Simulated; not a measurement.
# Cr3Si6, r2SCAN: a self-consistent calculation at fixed positions

Program: an electronic-structure code (development build), plane waves with its own PAW datasets. The cell is strained, with displaced atoms. It was generated, and needn't be a real material.

## Input

Lengths are in Å, energies in eV and positions fractional. Keys for the starting density, mixing and convergence are left out.

```yaml
crystal:
  lattice:
    - [2.270082, 3.710387, -0.018927]
    - [-2.119098, 3.623217, 0.004907]
    - [-0.034232, -0.011626, 6.276328]
  atoms:
    - { symbol: Cr, position: [0.486027, 0.987328, 0.840789] }
    - { symbol: Cr, position: [0.974657, 0.49514, 0.161797] }
    - { symbol: Cr, position: [0.491984, 0.496647, 0.516303] }
    - { symbol: Si, position: [0.162257, 0.654188, 0.832723] }
    - { symbol: Si, position: [0.336481, 0.831043, 0.172254] }
    - { symbol: Si, position: [0.17468, 0.159531, 0.502819] }
    - { symbol: Si, position: [0.828705, 0.333121, 0.833108] }
    - { symbol: Si, position: [0.669469, 0.175901, 0.168406] }
    - { symbol: Si, position: [0.841373, 0.810046, 0.503068] }
kpoints:
  mp_grid: { grid: [5, 5, 3], shift: [0.0, 0.5, 0.5] }
magnetization:
  spin_polarized: false
scf:
  occupations: { method: cold, width: 0.0724 }
  lower_state_search: "off"
hamiltonian:
  pseudopotentials: { kind: paw }
  xc: r2scan
basis:
  ecutwfc: 500
```

## Result

- Free energy: -13984.0531 eV per cell, -1553.7837 eV per atom (its zero depends on the PAW datasets)
- Energy extrapolated to zero smearing: -13984.0531 eV per cell
- Valence electrons: 66
- k-points at the start of the run: 38
- Spin: not polarised

Electrons near each atom are the smooth valence density's integral over a sphere (radii in Å: Cr 1.40, Si 1.40). The spheres may overlap, only waves up to 11 Å⁻¹ are summed, and the values aren't ionic charges.

| Atom | Electrons |
|---|---|
| Cr 1 | 14.25 |
| Cr 2 | 14.29 |
| Cr 3 | 14.27 |
| Si 4 | 4.18 |
| Si 5 | 4.12 |
| Si 6 | 4.13 |
| Si 7 | 4.22 |
| Si 8 | 4.11 |
| Si 9 | 4.09 |

Long-wave Fourier components of the smooth valence density, as the integral over the cell of the density times exp(-iG·r), in electrons:

| h k l | d, Å | Re | Im |
|---|---|---|---|
| 0 0 1 | 6.276 | 0.80 | 1.26 |
| 1 0 0 | 3.833 | -9.09 | 0.23 |
| 0 1 0 | 3.699 | -9.33 | 0.35 |
| 1 1 0 | 3.665 | -8.72 | -3.12 |
| 1 0 -1 | 3.287 | 6.31 | 16.5 |
| 1 0 1 | 3.255 | 10.6 | -14.4 |
| 0 1 1 | 3.197 | 7.81 | 13.7 |
| 0 1 -1 | 3.176 | 9.53 | -13.1 |
| 1 1 -1 | 3.169 | -17.1 | -3.37 |
| 1 1 1 | 3.160 | -17.9 | -1.60 |
| 0 0 2 | 3.138 | 1.05 | -1.92 |
| 1 0 -2 | 2.441 | -9.38 | 11.3 |
| 1 0 2 | 2.415 | -5.86 | -12.6 |
| 0 1 2 | 2.401 | -7.97 | 14.9 |

This state isn't known to be the ground state. Spin polarisation was switched off, and a magnetic state may lie much lower.
